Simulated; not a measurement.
# Sb2Bi4S8, a composed functional: a self-consistent calculation at fixed positions

Program: an electronic-structure code (development build), plane waves with its own PAW datasets. The cell is a known structure type with other elements put in, at an estimated volume. It was generated, and needn't be a real material.

## Input

Lengths are in Å, energies in eV and positions fractional. Keys for the starting density, mixing and convergence are left out.

```yaml
crystal:
  lattice:
    - [0.0, 4.059065, 0.0]
    - [7.083369, -2.029533, 0.0]
    - [-0.458854, 2.029533, -12.318513]
  atoms:
    - { symbol: Sb, position: [0.0, 0.0, 0.0] }
    - { symbol: Sb, position: [0.0, 0.5, 0.5] }
    - { symbol: Bi, position: [0.226, 0.0841, 0.6321] }
    - { symbol: Bi, position: [0.774, 0.9159, 0.3679] }
    - { symbol: Bi, position: [0.3499, 0.5619, 0.8621] }
    - { symbol: Bi, position: [0.6501, 0.4381, 0.1379] }
    - { symbol: S, position: [0.6859, 0.307, 0.9352] }
    - { symbol: S, position: [0.3141, 0.693, 0.0648] }
    - { symbol: S, position: [0.9991, 0.8281, 0.8299] }
    - { symbol: S, position: [0.0009, 0.1719, 0.1701] }
    - { symbol: S, position: [0.6244, 0.8208, 0.572] }
    - { symbol: S, position: [0.3756, 0.1792, 0.428] }
    - { symbol: S, position: [0.8432, 0.3621, 0.6757] }
    - { symbol: S, position: [0.1568, 0.6379, 0.3243] }
kpoints:
  mp_grid: { grid: [5, 3, 2], shift: [0.5, 0.0, 0.5] }
magnetization:
  spin_polarized: false
scf:
  occupations: { method: fermi_dirac, width: 0.0559 }
  lower_state_search: "off"
hamiltonian:
  pseudopotentials: { kind: paw }
  xc: { exchange: rpw86, correlation: pbe }
total_charge: 1
basis:
  ecutwfc: 420
```

## Result

- Free energy: -70338.6228 eV per cell, -5024.1873 eV per atom (its zero depends on the PAW datasets)
- Energy extrapolated to zero smearing: -70338.5923 eV per cell
- Valence electrons: 137
- k-points at the start of the run: 15
- Spin: not polarised

Electrons near each atom are the smooth valence density's integral over a sphere (radii in Å: Sb 1.40, Bi 1.40, S 1.32). The spheres may overlap, only waves up to 11 Å⁻¹ are summed, and the values aren't ionic charges.

| Atom | Electrons |
|---|---|
| Sb 1 | 12.98 |
| Sb 2 | 12.96 |
| Bi 3 | 12.61 |
| Bi 4 | 12.61 |
| Bi 5 | 12.61 |
| Bi 6 | 12.61 |
| S 7 | 5.23 |
| S 8 | 5.23 |
| S 9 | 5.36 |
| S 10 | 5.36 |
| S 11 | 5.24 |
| S 12 | 5.24 |
| S 13 | 5.32 |
| S 14 | 5.32 |

Long-wave Fourier components of the smooth valence density, as its integral over the cell times exp(-iG·r), in electrons:

| h k l | d, Å | Re | Im |
|---|---|---|---|
| 0 0 1 | 12.319 | -0.21 | 0.00 |
| 0 1 0 | 7.079 | -2.62 | 0.00 |
| 0 1 -1 | 6.239 | -6.55 | 0.00 |
| 0 0 2 | 6.159 | 20.9 | 0.00 |
| 0 1 1 | 6.041 | -4.71 | 0.00 |
| 0 1 -2 | 4.735 | 22.1 | 0.00 |
| 0 1 2 | 4.563 | -15.9 | 0.00 |
| 0 0 3 | 4.106 | -0.29 | 0.00 |
| 1 -1 1 | 3.860 | 15.8 | 0.00 |
| 1 0 0 | 3.860 | 15.8 | 0.00 |
| 1 0 1 | 3.848 | 10.1 | 0.00 |
| 1 -1 0 | 3.848 | 10.1 | 0.00 |
| 0 1 -3 | 3.611 | 36.8 | 0.00 |
| 0 2 0 | 3.539 | 27.7 | 0.00 |

This state isn't known to be the ground state.
